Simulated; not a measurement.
# CF6K2, PBE: a self-consistent calculation at fixed positions

Program: an electronic-structure code (development build), plane waves with its own PAW datasets. The cell is a known structure type with other elements put in, at an estimated volume. It was generated, and needn't be a real material.

## Input

Lengths are in Å, energies in eV and positions fractional. Keys for the starting density, mixing and convergence are left out.

```yaml
crystal:
  lattice:
    - [3.097573, 5.365151, 0.0]
    - [-3.097573, 5.365151, 0.0]
    - [0.0, 0.0, 4.842072]
  atoms:
    - { symbol: C, position: [0.0, 0.0, 0.0] }
    - { symbol: F, position: [0.16, 0.68, 0.198] }
    - { symbol: F, position: [0.16, 0.16, 0.198] }
    - { symbol: F, position: [0.68, 0.16, 0.198] }
    - { symbol: F, position: [0.84, 0.32, 0.802] }
    - { symbol: F, position: [0.32, 0.84, 0.802] }
    - { symbol: F, position: [0.84, 0.84, 0.802] }
    - { symbol: K, position: [0.3333, 0.3334, 0.692] }
    - { symbol: K, position: [0.6667, 0.6666, 0.308] }
kpoints:
  mp_grid: { grid: [4, 4, 4], shift: [0.0, 0.0, 0.5] }
magnetization:
  spin_polarized: false
scf:
  occupations: { method: fermi_dirac, width: 0.0346 }
  lower_state_search: "off"
hamiltonian:
  pseudopotentials: { kind: paw }
  xc: pbe
basis:
  ecutwfc: 420
```

## Result

- Free energy: -8170.7665 eV per cell, -907.8629 eV per atom (its zero depends on the PAW datasets)
- Energy extrapolated to zero smearing: -8170.7664 eV per cell
- Valence electrons: 64
- k-points at the start of the run: 20
- Spin: not polarised

Electrons near each atom are the smooth valence density's integral over a sphere (radii in Å: C 1.06, F 0.96, K 1.40). The spheres may overlap, only waves up to 11 Å⁻¹ are summed, and the values aren't ionic charges.

| Atom | Electrons |
|---|---|
| C 1 | 2.74 |
| F 2 | 6.52 |
| F 3 | 6.52 |
| F 4 | 6.52 |
| F 5 | 6.52 |
| F 6 | 6.52 |
| F 7 | 6.52 |
| K 8 | 7.77 |
| K 9 | 7.77 |

Long-wave Fourier components of the smooth valence density, as its integral over the cell times exp(-iG·r), in electrons:

| h k l | d, Å | Re | Im |
|---|---|---|---|
| 0 1 0 | 5.365 | 4.35 | 0.00 |
| 1 0 0 | 5.365 | 4.35 | 0.00 |
| 1 1 0 | 5.365 | 4.35 | 0.00 |
| 0 0 1 | 4.842 | 10.3 | 0.00 |
| 0 1 1 | 3.595 | 7.33 | 0.00 |
| 0 1 -1 | 3.595 | 5.92 | 0.00 |
| 1 0 1 | 3.595 | 7.33 | 0.00 |
| 1 0 -1 | 3.595 | 5.92 | 0.00 |
| 1 1 1 | 3.595 | 5.92 | 0.00 |
| 1 1 -1 | 3.595 | 7.33 | 0.00 |
| 1 2 0 | 3.098 | 1.28 | 0.00 |
| 1 -1 0 | 3.098 | 1.28 | 0.00 |
| 2 1 0 | 3.098 | 1.28 | 0.00 |
| 0 2 0 | 2.683 | -18.1 | 0.00 |

This state isn't known to be the ground state.
